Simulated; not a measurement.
# Pd3Tl3Dy3, PBE +U: a self-consistent calculation at fixed positions

Program: an electronic-structure code (development build), plane waves with its own PAW datasets. The cell is strained, with displaced atoms. It was generated, and needn't be a real material.

## Input

Lengths are in Å, energies in eV and positions fractional. Keys for the starting density, mixing and convergence are left out.

```yaml
crystal:
  lattice:
    - [7.86652, 0.037061, 0.052231]
    - [-3.901164, 6.790394, -0.020007]
    - [0.025236, 0.003408, 3.795156]
  atoms:
    - { symbol: Pd, position: [0.972177, 0.986426, 0.478424], spin: 1.0 }
    - { symbol: Pd, position: [0.299235, 0.651517, 0.014796], spin: 1.0 }
    - { symbol: Pd, position: [0.65351, 0.326976, 0.973998], spin: 1.0 }
    - { symbol: Tl, position: [0.252288, 0.02782, 0.943349] }
    - { symbol: Tl, position: [0.721639, 0.726252, 0.99491] }
    - { symbol: Tl, position: [0.951374, 0.262055, 0.052889] }
    - { symbol: Dy, position: [0.604466, 0.035458, 0.509538], spin: 5.0 }
    - { symbol: Dy, position: [0.433411, 0.403623, 0.516819], spin: 5.0 }
    - { symbol: Dy, position: [0.978289, 0.56184, 0.508682], spin: 5.0 }
kpoints:
  mp_grid: { grid: [3, 3, 5], shift: [0.0, 0.5, 0.0] }
magnetization:
  spin_polarized: true
scf:
  occupations: { method: fermi_dirac }
hamiltonian:
  pseudopotentials: { kind: paw }
  xc: pbe
  hubbard:
    projectors: all-electron-ortho-atomic
    sites: [{ species: Dy, l: f, u_eff: 6.87 }]
basis:
  ecutwfc: 420
```

## Result

- Free energy: -87069.1501 eV per cell, -9674.3500 eV per atom (its zero depends on the PAW datasets)
- Energy extrapolated to zero smearing: -87069.0565 eV per cell
- Valence electrons: 153
- k-points at the start of the run: 23
- Spin: collinear
- Total spin moment of the cell: about 15.7 μB

Electrons near each atom are the smooth valence density's integral over a sphere (radii in Å: Pd 1.40, Tl 1.40, Dy 1.40). The spheres may overlap, only waves up to 11 Å⁻¹ are summed, and the values aren't ionic charges. The spin moments are the program's own, from other spheres that don't overlap.

| Atom | Electrons | Spin moment, μB |
|---|---|---|
| Pd 1 | 17.31 | 0.01 |
| Pd 2 | 17.21 | -0.03 |
| Pd 3 | 17.57 | -0.01 |
| Tl 4 | 11.42 | 0.00 |
| Tl 5 | 11.44 | 0.00 |
| Tl 6 | 11.55 | 0.00 |
| Dy 7 | 17.74 | 5.06 |
| Dy 8 | 17.75 | 5.05 |
| Dy 9 | 17.76 | 5.06 |

Long-wave Fourier components of the smooth valence density, as its integral over the cell times exp(-iG·r), in electrons:

| h k l | d, Å | Re | Im |
|---|---|---|---|
| 1 0 0 | 6.839 | -2.28 | 9.99 |
| 0 1 0 | 6.809 | -5.98 | -9.14 |
| 1 -1 0 | 6.784 | -6.26 | -5.03 |
| 1 1 0 | 3.948 | 16.5 | 17.0 |
| 2 -1 0 | 3.933 | 5.04 | -1.32 |
| 1 -2 0 | 3.916 | 19.9 | 4.64 |
| 0 0 1 | 3.795 | -4.94 | 2.76 |
| 2 0 0 | 3.420 | 13.9 | 2.37 |
| 0 2 0 | 3.404 | 19.9 | -5.85 |
| 2 -2 0 | 3.392 | 24.5 | -10.4 |
| 1 0 1 | 3.336 | -7.62 | -12.2 |
| 1 -1 1 | 3.327 | -0.80 | 1.04 |
| 0 1 1 | 3.317 | -8.50 | 2.53 |
| 0 1 -1 | 3.312 | -11.2 | 3.02 |

This state isn't known to be the ground state. An open f shell has many self-consistent states, and a run often ends in a higher one.
